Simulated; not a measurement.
# Ce2S2I, r2SCAN: a self-consistent calculation at fixed positions

Program: an electronic-structure code (development build), plane waves with its own PAW datasets. The cell is a crystal's, with a point defect. It was generated, and needn't be a real material.

## Input

Lengths are in Å, energies in eV and positions fractional. Keys for the starting density, mixing and convergence are left out.

```yaml
crystal:
  lattice:
    - [4.691964, -0.05964, 0.024654]
    - [-2.397632, 4.050564, -0.043261]
    - [0.093408, -2.765934, 11.238695]
  atoms:
    - { symbol: Ce, position: [0.39847, 0.783511, 0.148576] }
    - { symbol: Ce, position: [0.574719, 0.215106, 0.8462] }
    - { symbol: S, position: [0.345497, 0.608536, 0.908601] }
    - { symbol: S, position: [0.686909, 0.36726, 0.101708] }
    - { symbol: I, position: [0.122647, 0.276404, 0.358295] }
kpoints:
  mp_grid: { grid: [5, 5, 2], shift: [0.5, 0.0, 0.0] }
magnetization:
  spin_polarized: false
scf:
  occupations: { method: fermi_dirac }
  lower_state_search: standard
hamiltonian:
  pseudopotentials: { kind: paw }
  xc: r2scan
basis:
  ecutwfc: 500
```

## Result

- Free energy: -22527.0221 eV per cell, -4505.4044 eV per atom (its zero depends on the PAW datasets)
- Energy extrapolated to zero smearing: -22526.7528 eV per cell
- Valence electrons: 53
- k-points at the start of the run: 26
- Spin: not polarised

Electrons near each atom are the smooth valence density's integral over a sphere (radii in Å: Ce 1.40, S 1.32, I 1.40). The spheres may overlap, only waves up to 11 Å⁻¹ are summed, and the values aren't ionic charges.

| Atom | Electrons |
|---|---|
| Ce 1 | 9.32 |
| Ce 2 | 9.34 |
| S 3 | 5.52 |
| S 4 | 5.51 |
| I 5 | 15.09 |

Long-wave Fourier components of the smooth valence density, as its integral over the cell times exp(-iG·r), in electrons:

| h k l | d, Å | Re | Im |
|---|---|---|---|
| 0 0 1 | 11.217 | 11.9 | -12.9 |
| 0 0 2 | 5.608 | -5.02 | 14.0 |
| 1 -1 0 | 4.059 | -4.06 | 9.93 |
| 0 1 -1 | 3.998 | 0.49 | 6.03 |
| 1 -1 1 | 3.996 | 0.02 | -10.4 |
| 1 0 0 | 3.980 | -5.92 | -9.17 |
| 1 0 -1 | 3.897 | -6.66 | 12.6 |
| 0 1 0 | 3.896 | -4.86 | -12.5 |
| 0 0 3 | 3.739 | -3.22 | -5.79 |
| 1 -1 -1 | 3.659 | -21.3 | -2.11 |
| 0 1 -2 | 3.648 | -20.1 | 4.98 |
| 1 0 1 | 3.619 | -21.9 | -2.56 |
| 1 -1 2 | 3.526 | -6.89 | 7.22 |
| 1 0 -2 | 3.441 | -7.39 | -5.55 |

This state isn't known to be the ground state.
